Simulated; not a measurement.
# TiBr3Rb, LDA +U: a self-consistent calculation at fixed positions

Program: an electronic-structure code (development build), plane waves with its own PAW datasets. The cell is a known structure type with other elements put in, at an estimated volume. It was generated, and needn't be a real material.

## Input

Lengths are in Å, energies in eV and positions fractional. Keys for the starting density, mixing and convergence are left out.

```yaml
crystal:
  lattice:
    - [5.43031789, 0.0, 0.0]
    - [0.0, 5.43031789, 0.0]
    - [0.0, 0.0, 5.43031789]
  atoms:
    - { symbol: Ti, position: [0.0, 0.0, 0.0], spin: 2.0 }
    - { symbol: Br, position: [0.5, 0.0, 0.0] }
    - { symbol: Br, position: [0.0, 0.5, 0.0] }
    - { symbol: Br, position: [0.0, 0.0, 0.5] }
    - { symbol: Rb, position: [0.5, 0.5, 0.5] }
kpoints:
  mp_grid: { grid: [4, 4, 4], shift: [0.5, 0.5, 0.5] }
magnetization:
  spin_polarized: true
scf:
  occupations: { method: fermi_dirac, width: 0.0381 }
hamiltonian:
  pseudopotentials: { kind: paw }
  xc: lda
  hubbard:
    projectors: all-electron-ortho-atomic
    sites: [{ species: Ti, l: d, u_eff: 3.66 }]
basis:
  ecutwfc: 420
```

## Result

- Free energy: -13707.1371 eV per cell, -2741.4274 eV per atom (its zero depends on the PAW datasets)
- Energy extrapolated to zero smearing: -13707.1371 eV per cell
- Valence electrons: 42
- k-points at the start of the run: 32 (the crystal's symmetry wasn't imposed)
- Spin: collinear
- Total spin moment of the cell: about 2.0 μB

Electrons near each atom are the smooth valence density's integral over a sphere (radii in Å: Ti 1.40, Br 1.40, Rb 1.40). The spheres may overlap, only waves up to 11 Å⁻¹ are summed, and the values aren't ionic charges. The spin moments are the program's own, from other spheres that don't overlap.

| Atom | Electrons | Spin moment, μB |
|---|---|---|
| Ti 1 | 10.60 | 1.63 |
| Br 2 | 6.11 | 0.00 |
| Br 3 | 6.11 | 0.00 |
| Br 4 | 6.11 | 0.00 |
| Rb 5 | 7.41 | 0.00 |

Eigenvalues of the Hubbard occupation matrices (spin up; spin down):

- Ti 1 3d: 0.05 0.13 0.13 0.99 0.99; 0.04 0.04 0.04 0.11 0.11

Long-wave Fourier components of the smooth valence density, as its integral over the cell times exp(-iG·r), in electrons:

| h k l | d, Å | Re | Im |
|---|---|---|---|
| 0 0 1 | 5.430 | 8.54 | 0.00 |
| 0 1 0 | 5.430 | 8.54 | 0.00 |
| 1 0 0 | 5.430 | 8.54 | 0.00 |
| 0 1 1 | 3.840 | 9.74 | 0.00 |
| 0 1 -1 | 3.840 | 9.66 | 0.00 |
| 1 0 1 | 3.840 | 9.74 | 0.00 |
| 1 0 -1 | 3.840 | 9.66 | 0.00 |
| 1 1 0 | 3.840 | 9.74 | 0.00 |
| 1 -1 0 | 3.840 | 9.66 | 0.00 |
| 1 1 1 | 3.135 | -6.16 | 0.00 |
| 1 1 -1 | 3.135 | -6.21 | 0.00 |
| 1 -1 1 | 3.135 | -6.21 | 0.00 |
| 1 -1 -1 | 3.135 | -6.21 | 0.00 |
| 0 0 2 | 2.715 | 17.3 | 0.00 |

This state isn't known to be the ground state.
